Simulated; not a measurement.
# Cd2PbBa2, r2SCAN: a self-consistent calculation at fixed positions

Program: an electronic-structure code (development build), plane waves with its own PAW datasets. The cell is a crystal's, with a point defect. It was generated, and needn't be a real material.

## Input

Lengths are in Å, energies in eV and positions fractional. Keys for the starting density, mixing and convergence are left out.

```yaml
crystal:
  lattice:
    - [5.146493, -0.000741, -0.001127]
    - [-2.573888, 4.425783, 0.006997]
    - [-0.002283, 0.015043, 10.367584]
  atoms:
    - { symbol: Cd, position: [0.367053, 0.684746, 0.73676] }
    - { symbol: Cd, position: [0.615147, 0.277444, 0.250352] }
    - { symbol: Pb, position: [0.345722, 0.641574, 0.228265] }
    - { symbol: Ba, position: [0.960161, 0.954726, 0.999305] }
    - { symbol: Ba, position: [0.041397, 0.022108, 0.510297] }
kpoints:
  mp_grid: { grid: [4, 4, 2], shift: [0.0, 0.5, 0.5] }
magnetization:
  spin_polarized: false
scf:
  occupations: { method: gaussian, width: 0.2864 }
  lower_state_search: "off"
hamiltonian:
  pseudopotentials: { kind: paw }
  xc: r2scan
basis:
  ecutwfc: 500
```

## Result

- Free energy: -40387.5682 eV per cell, -8077.5136 eV per atom (its zero depends on the PAW datasets)
- Energy extrapolated to zero smearing: -40387.4791 eV per cell
- Valence electrons: 74
- k-points at the start of the run: 16
- Spin: not polarised

Electrons near each atom are the smooth valence density's integral over a sphere (radii in Å: Cd 1.40, Pb 1.40, Ba 1.40). The spheres may overlap, only waves up to 11 Å⁻¹ are summed, and the values aren't ionic charges.

| Atom | Electrons |
|---|---|
| Cd 1 | 18.63 |
| Cd 2 | 18.73 |
| Pb 3 | 12.10 |
| Ba 4 | 7.29 |
| Ba 5 | 7.29 |

Long-wave Fourier components of the smooth valence density, as its integral over the cell times exp(-iG·r), in electrons:

| h k l | d, Å | Re | Im |
|---|---|---|---|
| 0 0 1 | 10.368 | 0.17 | -12.5 |
| 0 0 2 | 5.184 | -32.2 | -6.60 |
| 1 -1 0 | 4.450 | -7.09 | 10.0 |
| 1 0 0 | 4.449 | -18.3 | -9.87 |
| 0 1 0 | 4.425 | -4.88 | 7.67 |
| 1 -1 -1 | 4.092 | 18.8 | -4.30 |
| 1 0 1 | 4.090 | 14.5 | 9.55 |
| 1 0 -1 | 4.086 | -14.1 | -4.60 |
| 1 -1 1 | 4.086 | -18.3 | 5.42 |
| 0 1 1 | 4.074 | -23.0 | 4.89 |
| 0 1 -1 | 4.066 | 22.0 | -0.80 |
| 0 0 3 | 3.456 | 0.44 | 8.94 |
| 1 -1 -2 | 3.379 | 19.6 | -10.1 |
| 1 0 2 | 3.378 | 29.1 | 9.91 |

This state isn't known to be the ground state.
